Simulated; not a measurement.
# Na2CdO, r2SCAN: a self-consistent calculation at fixed positions

Program: an electronic-structure code (development build), plane waves with its own PAW datasets. The cell is a known structure type with other elements put in, then strained and with its atoms displaced. It was generated, and needn't be a real material.

## Input

Lengths are in Å, energies in eV and positions fractional. Keys for the starting density, mixing and convergence are left out.

```yaml
crystal:
  lattice:
    - [0.002228, 3.409684, 3.295924]
    - [3.332856, -0.050501, 3.348654]
    - [3.160383, 3.289941, 0.121971]
  atoms:
    - { symbol: Na, position: [0.49304, 0.522493, 0.529161] }
    - { symbol: Cd, position: [0.765822, 0.743247, 0.695976] }
    - { symbol: O, position: [0.010767, 0.040337, 0.996642] }
    - { symbol: Na, position: [0.272431, 0.289125, 0.247592] }
kpoints:
  mp_grid: { grid: [5, 5, 5], shift: [0.5, 0.5, 0.5] }
magnetization:
  spin_polarized: false
scf:
  occupations: { method: fermi_dirac }
  lower_state_search: "off"
hamiltonian:
  pseudopotentials: { kind: paw }
  xc: r2scan
basis:
  ecutwfc: 500
```

## Result

- Free energy: -11812.0305 eV per cell, -2953.0076 eV per atom (its zero depends on the PAW datasets)
- Energy extrapolated to zero smearing: -11812.0263 eV per cell
- Valence electrons: 44
- k-points at the start of the run: 63
- Spin: not polarised

Electrons near each atom are the smooth valence density's integral over a sphere (radii in Å: Na 1.40, Cd 1.40, O 0.95). The spheres may overlap, only waves up to 11 Å⁻¹ are summed, and the values aren't ionic charges.

| Atom | Electrons |
|---|---|
| Na 1 | 8.39 |
| Cd 2 | 18.76 |
| O 3 | 5.42 |
| Na 4 | 8.28 |

Long-wave Fourier components of the smooth valence density, as its integral over the cell times exp(-iG·r), in electrons:

| h k l | d, Å | Re | Im |
|---|---|---|---|
| 0 1 0 | 3.908 | -4.56 | 8.28 |
| 1 1 1 | 3.830 | 5.02 | -7.67 |
| 1 0 0 | 3.820 | -1.49 | 7.57 |
| 0 0 1 | 3.641 | -6.73 | 8.55 |
| 1 0 1 | 3.371 | -9.23 | -3.72 |
| 1 1 0 | 3.257 | -9.18 | 1.16 |
| 0 1 1 | 3.239 | -8.68 | -6.96 |
| 1 -1 0 | 2.399 | 26.6 | 0.81 |
| 2 1 1 | 2.370 | 25.3 | -3.56 |
| 1 2 1 | 2.362 | 23.8 | -4.19 |
| 0 1 -1 | 2.316 | 25.4 | -5.39 |
| 1 1 2 | 2.277 | 22.6 | 0.66 |
| 1 0 -1 | 2.236 | 24.1 | -4.35 |
| 2 0 1 | 2.051 | 0.34 | -4.01 |

This state isn't known to be the ground state.
